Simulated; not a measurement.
# Hg2S2Os2F2, PBE +U: a self-consistent calculation at fixed positions

Program: an electronic-structure code (development build), plane waves with its own PAW datasets. The cell is a known structure type with other elements put in, at an estimated volume. It was generated, and needn't be a real material.

## Input

Lengths are in Å, energies in eV and positions fractional. Keys for the starting density, mixing and convergence are left out.

```yaml
crystal:
  lattice:
    - [3.886227, 0.0, 0.0]
    - [0.0, 3.886227, 0.0]
    - [0.0, 0.0, 8.50628]
  atoms:
    - { symbol: Hg, position: [0.25, 0.25, 0.1677] }
    - { symbol: Hg, position: [0.75, 0.75, 0.8323] }
    - { symbol: S, position: [0.25, 0.25, 0.6648] }
    - { symbol: S, position: [0.75, 0.75, 0.3352] }
    - { symbol: Os, position: [0.25, 0.75, 0.0] }
    - { symbol: Os, position: [0.75, 0.25, 0.0] }
    - { symbol: F, position: [0.25, 0.75, 0.5] }
    - { symbol: F, position: [0.75, 0.25, 0.5] }
kpoints:
  mp_grid: { grid: [5, 5, 2], shift: [0.0, 0.0, 0.0] }
magnetization:
  spin_polarized: true
scf:
  occupations: { method: fermi_dirac }
hamiltonian:
  pseudopotentials: { kind: paw }
  xc: pbe
  hubbard:
    projectors: all-electron-ortho-atomic
    sites: [{ species: Os, l: d, u_eff: 0.9 }, { species: S, l: p, u_eff: 0.0 }]
    v: [{ species: [Os, S], l: [d, p], v: 1.05, r_cut: 4.141 }]
basis:
  ecutwfc: 420
```

## Result

- Free energy: -53798.1557 eV per cell, -6724.7695 eV per atom (its zero depends on the PAW datasets)
- Energy extrapolated to zero smearing: -53798.0162 eV per cell
- Valence electrons: 98
- k-points at the start of the run: 12
- Spin: collinear
- Total spin moment of the cell: about 0.7 μB

Electrons near each atom are the smooth valence density's integral over a sphere (radii in Å: Hg 1.40, S 1.32, Os 1.40, F 0.96). The spheres may overlap, only waves up to 11 Å⁻¹ are summed, and the values aren't ionic charges. The spin moments are the program's own, from other spheres that don't overlap.

| Atom | Electrons | Spin moment, μB |
|---|---|---|
| Hg 1 | 19.24 | 0.01 |
| Hg 2 | 19.24 | 0.01 |
| S 3 | 4.76 | 0.17 |
| S 4 | 4.76 | 0.17 |
| Os 5 | 15.37 | 0.06 |
| Os 6 | 15.37 | 0.06 |
| F 7 | 6.56 | 0.06 |
| F 8 | 6.56 | 0.06 |

Long-wave Fourier components of the smooth valence density, as its integral over the cell times exp(-iG·r), in electrons:

| h k l | d, Å | Re | Im |
|---|---|---|---|
| 0 0 1 | 8.506 | 29.0 | 0.00 |
| 0 0 2 | 4.253 | 16.7 | 0.00 |
| 0 1 1 | 3.535 | -18.8 | 0.00 |
| 0 1 -1 | 3.535 | 18.8 | 0.00 |
| 1 0 1 | 3.535 | -18.8 | 0.00 |
| 1 0 -1 | 3.535 | 18.8 | 0.00 |
| 0 1 2 | 2.869 | -24.5 | 0.00 |
| 0 1 -2 | 2.869 | 24.5 | 0.00 |
| 1 0 2 | 2.869 | -24.5 | 0.00 |
| 1 0 -2 | 2.869 | 24.5 | 0.00 |
| 0 0 3 | 2.835 | -12.7 | 0.00 |
| 1 1 0 | 2.748 | -0.19 | 0.00 |
| 1 -1 0 | 2.748 | 0.19 | 0.00 |
| 1 1 1 | 2.615 | -3.52 | 0.00 |

This state isn't known to be the ground state.
